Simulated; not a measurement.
# Na2H2F4, PBE: a self-consistent calculation at fixed positions

Program: an electronic-structure code (development build), plane waves with its own PAW datasets. The cell is strained, with displaced atoms. It was generated, and needn't be a real material.

## Input

Lengths are in Å, energies in eV and positions fractional. Keys for the starting density, mixing and convergence are left out.

```yaml
crystal:
  lattice:
    - [1.344731, -1.46296, -3.050264]
    - [-1.224992, 5.299448, -3.00923]
    - [3.916529, 3.278261, -0.147485]
  atoms:
    - { symbol: Na, position: [0.003339, 0.004477, 0.990525] }
    - { symbol: Na, position: [0.474918, 0.493038, 0.001618] }
    - { symbol: H, position: [0.504376, 0.9865, 0.498396] }
    - { symbol: H, position: [0.00425, 0.507109, 0.50029] }
    - { symbol: F, position: [0.496522, 0.086126, 0.228084] }
    - { symbol: F, position: [0.999089, 0.575933, 0.241583] }
    - { symbol: F, position: [0.006377, 0.398422, 0.769498] }
    - { symbol: F, position: [0.510805, 0.911994, 0.772204] }
kpoints:
  mp_grid: { grid: [5, 3, 4], shift: [0.5, 0.5, 0.5] }
magnetization:
  spin_polarized: false
scf:
  occupations: { method: fermi_dirac }
  lower_state_search: "off"
hamiltonian:
  pseudopotentials: { kind: paw }
  xc: pbe
basis:
  ecutwfc: 420
```

## Result

- Free energy: -6244.3651 eV per cell, -780.5456 eV per atom (its zero depends on the PAW datasets)
- Energy extrapolated to zero smearing: -6244.3651 eV per cell
- Valence electrons: 48
- k-points at the start of the run: 30
- Spin: not polarised

Electrons near each atom are the smooth valence density's integral over a sphere (radii in Å: Na 1.40, H 0.66, F 0.96). The spheres may overlap, only waves up to 11 Å⁻¹ are summed, and the values aren't ionic charges.

| Atom | Electrons |
|---|---|
| Na 1 | 8.36 |
| Na 2 | 8.33 |
| H 3 | 0.63 |
| H 4 | 0.69 |
| F 5 | 6.71 |
| F 6 | 6.73 |
| F 7 | 6.73 |
| F 8 | 6.71 |

Long-wave Fourier components of the smooth valence density, as its integral over the cell times exp(-iG·r), in electrons:

| h k l | d, Å | Re | Im |
|---|---|---|---|
| 0 1 0 | 5.667 | 0.11 | -1.35 |
| 0 1 1 | 4.654 | 0.73 | 0.15 |
| 0 0 1 | 4.653 | 16.9 | 0.34 |
| 1 0 0 | 3.634 | 0.10 | -1.20 |
| 1 -1 0 | 3.106 | -6.15 | 2.06 |
| 0 2 1 | 3.037 | -6.03 | -0.79 |
| 0 1 -1 | 3.036 | 0.38 | -1.70 |
| 1 1 0 | 3.014 | -6.87 | 0.57 |
| 1 0 1 | 2.949 | -0.72 | -0.72 |
| 1 1 1 | 2.909 | 22.5 | 1.37 |
| 0 2 0 | 2.833 | 23.4 | 1.06 |
| 1 -1 -1 | 2.821 | 23.5 | -0.02 |
| 1 0 -1 | 2.786 | -0.23 | -1.58 |
| 0 1 2 | 2.552 | -0.38 | 0.52 |

This state isn't known to be the ground state.
